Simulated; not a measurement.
# Cu2Br2, PBE: a self-consistent calculation at fixed positions

Program: an electronic-structure code (development build), plane waves with its own PAW datasets. The cell is a known structure type with other elements put in, at an estimated volume. It was generated, and needn't be a real material.

## Input

Lengths are in Å, energies in eV and positions fractional. Keys for the starting density, mixing and convergence are left out.

```yaml
crystal:
  lattice:
    - [4.030455, 0.0, 0.0]
    - [-2.015227, 3.490477, 0.0]
    - [0.0, 0.0, 6.61778]
  atoms:
    - { symbol: Cu, position: [0.33333, 0.66667, 0.0] }
    - { symbol: Cu, position: [0.66666, 0.33333, 0.5] }
    - { symbol: Br, position: [0.33333, 0.66667, 0.385] }
    - { symbol: Br, position: [0.66666, 0.33333, 0.885] }
kpoints:
  mp_grid: { grid: [5, 5, 3], shift: [0.0, 0.0, 0.5] }
magnetization:
  spin_polarized: false
scf:
  occupations: { method: fermi_dirac }
  lower_state_search: "off"
hamiltonian:
  pseudopotentials: { kind: paw }
  xc: pbe
basis:
  ecutwfc: 420
```

## Result

- Free energy: -18817.6445 eV per cell, -4704.4111 eV per atom (its zero depends on the PAW datasets)
- Energy extrapolated to zero smearing: -18817.6439 eV per cell
- Valence electrons: 52
- k-points at the start of the run: 10
- Spin: not polarised

Electrons near each atom are the smooth valence density's integral over a sphere (radii in Å: Cu 1.40, Br 1.40). The spheres may overlap, only waves up to 11 Å⁻¹ are summed, and the values aren't ionic charges.

| Atom | Electrons |
|---|---|
| Cu 1 | 18.43 |
| Cu 2 | 18.43 |
| Br 3 | 6.18 |
| Br 4 | 6.18 |

Long-wave Fourier components of the smooth valence density, as its integral over the cell times exp(-iG·r), in electrons:

| h k l | d, Å | Re | Im |
|---|---|---|---|
| 0 1 0 | 3.490 | -19.1 | 0.00 |
| 1 0 0 | 3.490 | -19.1 | 0.00 |
| 1 -1 0 | 3.490 | -19.1 | 0.00 |
| 0 0 2 | 3.309 | 31.2 | 6.61 |
| 0 1 1 | 3.087 | 3.40 | 21.7 |
| 0 1 -1 | 3.087 | -3.40 | 21.7 |
| 1 -1 1 | 3.087 | 3.40 | 21.7 |
| 1 -1 -1 | 3.087 | -3.40 | 21.7 |
| 1 0 1 | 3.087 | -3.40 | -21.7 |
| 1 0 -1 | 3.087 | 3.40 | -21.7 |
| 0 1 2 | 2.401 | -13.2 | -1.64 |
| 0 1 -2 | 2.401 | -13.2 | 1.64 |
| 1 0 2 | 2.401 | -13.2 | -1.64 |
| 1 0 -2 | 2.401 | -13.2 | 1.64 |

This state isn't known to be the ground state.
